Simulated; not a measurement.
# Mg2Mo2N4, PBE: a self-consistent calculation at fixed positions

Program: an electronic-structure code (development build), plane waves with its own PAW datasets. The cell is strained, with displaced atoms. It was generated, and needn't be a real material.

## Input

Lengths are in Å, energies in eV and positions fractional. Keys for the starting density, mixing and convergence are left out.

```yaml
crystal:
  lattice:
    - [2.949923, -0.007226, -0.004144]
    - [-1.481214, 2.573918, 0.003075]
    - [-0.01502, 0.004198, 10.667474]
  atoms:
    - { symbol: Mg, position: [0.946565, 0.94868, 0.983929] }
    - { symbol: Mg, position: [0.089745, 0.979703, 0.49467] }
    - { symbol: Mo, position: [0.305405, 0.639113, 0.750647] }
    - { symbol: Mo, position: [0.661672, 0.358135, 0.248154] }
    - { symbol: "N", position: [0.329162, 0.60311, 0.142719] }
    - { symbol: "N", position: [0.705553, 0.300937, 0.657925] }
    - { symbol: "N", position: [0.349696, 0.697333, 0.371167] }
    - { symbol: "N", position: [0.639143, 0.33449, 0.84108] }
kpoints:
  mp_grid: { grid: [7, 7, 2], shift: [0.5, 0.0, 0.5] }
magnetization:
  spin_polarized: false
scf:
  occupations: { method: gaussian, width: 0.1386 }
  lower_state_search: "off"
hamiltonian:
  pseudopotentials: { kind: paw }
  xc: pbe
basis:
  ecutwfc: 420
```

## Result

- Free energy: -15298.0222 eV per cell, -1912.2528 eV per atom (its zero depends on the PAW datasets)
- Energy extrapolated to zero smearing: -15298.0187 eV per cell
- Valence electrons: 68
- k-points at the start of the run: 49
- Spin: not polarised

Electrons near each atom are the smooth valence density's integral over a sphere (radii in Å: Mg 1.40, Mo 1.40, N 1.02). The spheres may overlap, only waves up to 11 Å⁻¹ are summed, and the values aren't ionic charges.

| Atom | Electrons |
|---|---|
| Mg 1 | 9.24 |
| Mg 2 | 9.50 |
| Mo 3 | 14.19 |
| Mo 4 | 13.38 |
| N 5 | 5.10 |
| N 6 | 5.25 |
| N 7 | 5.02 |
| N 8 | 5.28 |

Long-wave Fourier components of the smooth valence density, as the integral over the cell of the density times exp(-iG·r), in electrons:

| h k l | d, Å | Re | Im |
|---|---|---|---|
| 0 0 1 | 10.667 | -0.19 | 1.48 |
| 0 0 2 | 5.334 | -10.3 | 2.26 |
| 0 0 3 | 3.556 | -1.29 | -1.49 |
| 0 0 4 | 2.667 | 16.1 | 4.77 |
| 0 1 0 | 2.570 | -1.22 | 2.12 |
| 1 -1 0 | 2.564 | 0.65 | -3.70 |
| 1 0 0 | 2.553 | 0.31 | -1.86 |
| 0 1 1 | 2.499 | -3.55 | 1.25 |
| 0 1 -1 | 2.498 | 0.54 | -0.19 |
| 1 -1 -1 | 2.495 | 6.91 | 5.68 |
| 1 -1 1 | 2.491 | -0.66 | 1.85 |
| 1 0 -1 | 2.484 | -2.60 | 3.79 |
| 1 0 1 | 2.482 | 3.16 | 6.96 |
| 0 1 2 | 2.316 | 18.6 | 6.65 |

This state isn't known to be the ground state.
